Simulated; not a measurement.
# HgGeCu2S4, a composed functional: a self-consistent calculation at fixed positions

Program: an electronic-structure code (development build), plane waves with its own PAW datasets. The cell is a known structure type with other elements put in, at an estimated volume. It was generated, and needn't be a real material.

## Input

Lengths are in Å, energies in eV and positions fractional. Keys for the starting density, mixing and convergence are left out.

```yaml
crystal:
  lattice:
    - [0.0, 5.448414, 0.0]
    - [5.448414, 0.0, 0.0]
    - [2.724207, 2.724207, -5.302142]
  atoms:
    - { symbol: Hg, position: [0.0, 0.0, 0.0] }
    - { symbol: Ge, position: [0.5, 0.5, 0.0] }
    - { symbol: Cu, position: [0.25, 0.75, 0.5] }
    - { symbol: Cu, position: [0.75, 0.25, 0.5] }
    - { symbol: S, position: [0.60342, 0.60342, 0.27356] }
    - { symbol: S, position: [0.39658, 0.87698, 0.72644] }
    - { symbol: S, position: [0.12302, 0.12302, 0.27356] }
    - { symbol: S, position: [0.87698, 0.39658, 0.72644] }
kpoints:
  mp_grid: { grid: [4, 4, 4], shift: [0.0, 0.0, 0.0] }
magnetization:
  spin_polarized: false
scf:
  occupations: { method: fermi_dirac, width: 0.0206 }
  lower_state_search: "off"
hamiltonian:
  pseudopotentials: { kind: paw }
  xc: { exchange: r2scan, correlation: pbesol }
basis:
  ecutwfc: 500
```

## Result

- Free energy: -35059.4273 eV per cell, -4382.4284 eV per atom (its zero depends on the PAW datasets)
- Energy extrapolated to zero smearing: -35059.4273 eV per cell
- Valence electrons: 96
- k-points at the start of the run: 13
- Spin: not polarised

Electrons near each atom are the smooth valence density's integral over a sphere (radii in Å: Hg 1.40, Ge 1.40, Cu 1.40, S 1.32). The spheres may overlap, only waves up to 11 Å⁻¹ are summed, and the values aren't ionic charges.

| Atom | Electrons |
|---|---|
| Hg 1 | 18.72 |
| Ge 2 | 12.95 |
| Cu 3 | 18.88 |
| Cu 4 | 18.88 |
| S 5 | 5.50 |
| S 6 | 5.50 |
| S 7 | 5.50 |
| S 8 | 5.50 |

Long-wave Fourier components of the smooth valence density, as its integral over the cell times exp(-iG·r), in electrons:

| h k l | d, Å | Re | Im |
|---|---|---|---|
| 0 0 1 | 5.302 | -8.36 | 0.00 |
| 0 1 0 | 4.846 | 3.99 | 0.00 |
| 0 1 1 | 4.846 | 3.99 | 0.00 |
| 1 0 0 | 4.846 | 3.99 | 0.00 |
| 1 0 1 | 4.846 | 3.99 | 0.00 |
| 1 1 1 | 3.853 | -6.54 | 0.00 |
| 1 -1 0 | 3.853 | -6.54 | 0.00 |
| 1 1 0 | 3.117 | 52.3 | -11.0 |
| 1 1 2 | 3.117 | 52.3 | 11.0 |
| 1 -1 1 | 3.117 | 52.3 | -11.0 |
| 1 -1 -1 | 3.117 | 52.3 | 11.0 |
| 0 1 -1 | 2.965 | 3.50 | 0.00 |
| 1 0 -1 | 2.965 | 3.50 | 0.00 |
| 0 1 2 | 2.965 | 3.50 | 0.00 |

This state isn't known to be the ground state.
